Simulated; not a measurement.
# CoAlI5, PBE: a self-consistent calculation at fixed positions

Program: an electronic-structure code (development build), plane waves with its own PAW datasets. The cell is a known structure type with other elements put in, at an estimated volume. It was generated, and needn't be a real material.

## Input

Lengths are in Å, energies in eV and positions fractional. Keys for the starting density, mixing and convergence are left out.

```yaml
crystal:
  lattice:
    - [0.0, 0.0, 5.159019]
    - [5.386776, -4.497863, 2.579509]
    - [5.386776, 4.497863, -2.579509]
  atoms:
    - { symbol: Co, position: [0.0, 0.0, 0.0] }
    - { symbol: Al, position: [0.0, 0.5, 0.5] }
    - { symbol: I, position: [0.0, 0.742, 0.742] }
    - { symbol: I, position: [0.0, 0.258, 0.258] }
    - { symbol: I, position: [0.5, 0.5, 0.5] }
    - { symbol: I, position: [0.709, 0.791, 0.209] }
    - { symbol: I, position: [0.291, 0.209, 0.791] }
kpoints:
  mp_grid: { grid: [4, 3, 3], shift: [0.5, 0.0, 0.0] }
magnetization:
  spin_polarized: false
scf:
  occupations: { method: fermi_dirac, width: 0.0607 }
  lower_state_search: "off"
hamiltonian:
  pseudopotentials: { kind: paw }
  xc: pbe
basis:
  ecutwfc: 420
```

## Result

- Free energy: -43226.8199 eV per cell, -6175.2600 eV per atom (its zero depends on the PAW datasets)
- Energy extrapolated to zero smearing: -43226.7385 eV per cell
- Valence electrons: 105
- k-points at the start of the run: 12
- Spin: not polarised

Electrons near each atom are the smooth valence density's integral over a sphere (radii in Å: Co 1.39, Al 1.40, I 1.40). The spheres may overlap, only waves up to 11 Å⁻¹ are summed, and the values aren't ionic charges.

| Atom | Electrons |
|---|---|
| Co 1 | 15.86 |
| Al 2 | 2.32 |
| I 3 | 15.12 |
| I 4 | 15.12 |
| I 5 | 15.21 |
| I 6 | 15.08 |
| I 7 | 15.08 |

Long-wave Fourier components of the smooth valence density, as its integral over the cell times exp(-iG·r), in electrons:

| h k l | d, Å | Re | Im |
|---|---|---|---|
| 0 0 1 | 6.905 | 4.77 | 0.00 |
| 0 1 0 | 6.905 | 4.77 | 0.00 |
| 0 1 1 | 5.387 | 30.8 | 0.00 |
| 1 0 -1 | 4.653 | -1.39 | 0.00 |
| 1 1 0 | 4.653 | -1.39 | 0.00 |
| 0 1 -1 | 4.498 | 32.3 | 0.00 |
| 1 0 0 | 4.475 | 22.2 | 0.00 |
| 1 1 -1 | 4.475 | 22.2 | 0.00 |
| 0 0 2 | 3.453 | -16.8 | 0.00 |
| 0 2 0 | 3.453 | -16.8 | 0.00 |
| 1 0 -2 | 3.442 | -25.3 | 0.00 |
| 1 1 1 | 3.442 | -25.3 | 0.00 |
| 1 -1 -1 | 3.442 | -25.3 | 0.00 |
| 1 2 0 | 3.442 | -25.3 | 0.00 |

This state isn't known to be the ground state.
